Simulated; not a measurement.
# Pt4Bi8, PBE: a self-consistent calculation at fixed positions

Program: an electronic-structure code (development build), plane waves with its own PAW datasets. The cell is strained, with displaced atoms. It was generated, and needn't be a real material.

## Input

Lengths are in Å, energies in eV and positions fractional. Keys for the starting density, mixing and convergence are left out.

```yaml
crystal:
  lattice:
    - [6.728076, 0.000596, 0.011358]
    - [0.000596, 6.756398, 0.012835]
    - [0.011358, 0.012835, 6.743694]
  atoms:
    - { symbol: Pt, position: [0.008394, 0.993855, 0.000776] }
    - { symbol: Pt, position: [0.499188, 0.013423, 0.491455] }
    - { symbol: Pt, position: [0.490733, 0.499024, 0.994232] }
    - { symbol: Pt, position: [0.004372, 0.505051, 0.498224] }
    - { symbol: Bi, position: [0.377361, 0.381142, 0.364764] }
    - { symbol: Bi, position: [0.130091, 0.624571, 0.881639] }
    - { symbol: Bi, position: [0.875678, 0.129492, 0.640425] }
    - { symbol: Bi, position: [0.631065, 0.876971, 0.121022] }
    - { symbol: Bi, position: [0.624576, 0.636296, 0.626258] }
    - { symbol: Bi, position: [0.865857, 0.370756, 0.144617] }
    - { symbol: Bi, position: [0.124174, 0.864781, 0.366233] }
    - { symbol: Bi, position: [0.363514, 0.133247, 0.87212] }
kpoints:
  mp_grid: { grid: [3, 3, 3], shift: [0.0, 0.0, 0.0] }
magnetization:
  spin_polarized: false
scf:
  occupations: { method: fermi_dirac }
  lower_state_search: "off"
hamiltonian:
  pseudopotentials: { kind: paw }
  xc: pbe
basis:
  ecutwfc: 420
```

## Result

- Free energy: -149266.7885 eV per cell, -12438.8990 eV per atom (its zero depends on the PAW datasets)
- Energy extrapolated to zero smearing: -149266.7018 eV per cell
- Valence electrons: 192
- k-points at the start of the run: 14
- Spin: not polarised

Electrons near each atom are the smooth valence density's integral over a sphere (radii in Å: Pt 1.40, Bi 1.40). The spheres may overlap, only waves up to 11 Å⁻¹ are summed, and the values aren't ionic charges.

| Atom | Electrons |
|---|---|
| Pt 1 | 17.09 |
| Pt 2 | 16.99 |
| Pt 3 | 17.07 |
| Pt 4 | 17.05 |
| Bi 5 | 12.91 |
| Bi 6 | 12.90 |
| Bi 7 | 12.86 |
| Bi 8 | 12.87 |
| Bi 9 | 12.87 |
| Bi 10 | 12.86 |
| Bi 11 | 12.89 |
| Bi 12 | 12.90 |

Long-wave Fourier components of the smooth valence density, as its integral over the cell times exp(-iG·r), in electrons:

| h k l | d, Å | Re | Im |
|---|---|---|---|
| 0 1 0 | 6.756 | -0.74 | 0.13 |
| 0 0 1 | 6.744 | 1.35 | -1.73 |
| 1 0 0 | 6.728 | 0.12 | -2.27 |
| 0 1 1 | 4.782 | 1.62 | 1.33 |
| 1 0 1 | 4.771 | 0.58 | -2.20 |
| 1 1 0 | 4.768 | 1.12 | 3.55 |
| 1 -1 0 | 4.767 | 0.69 | -0.71 |
| 0 1 -1 | 4.764 | 0.87 | -0.14 |
| 1 0 -1 | 4.755 | -0.32 | -1.98 |
| 1 1 1 | 3.902 | 27.9 | 0.33 |
| 1 -1 -1 | 3.893 | 29.3 | -2.17 |
| 1 -1 1 | 3.892 | 25.3 | 3.72 |
| 1 1 -1 | 3.884 | 25.3 | 0.53 |
| 0 2 0 | 3.378 | 44.6 | -1.68 |

This state isn't known to be the ground state.
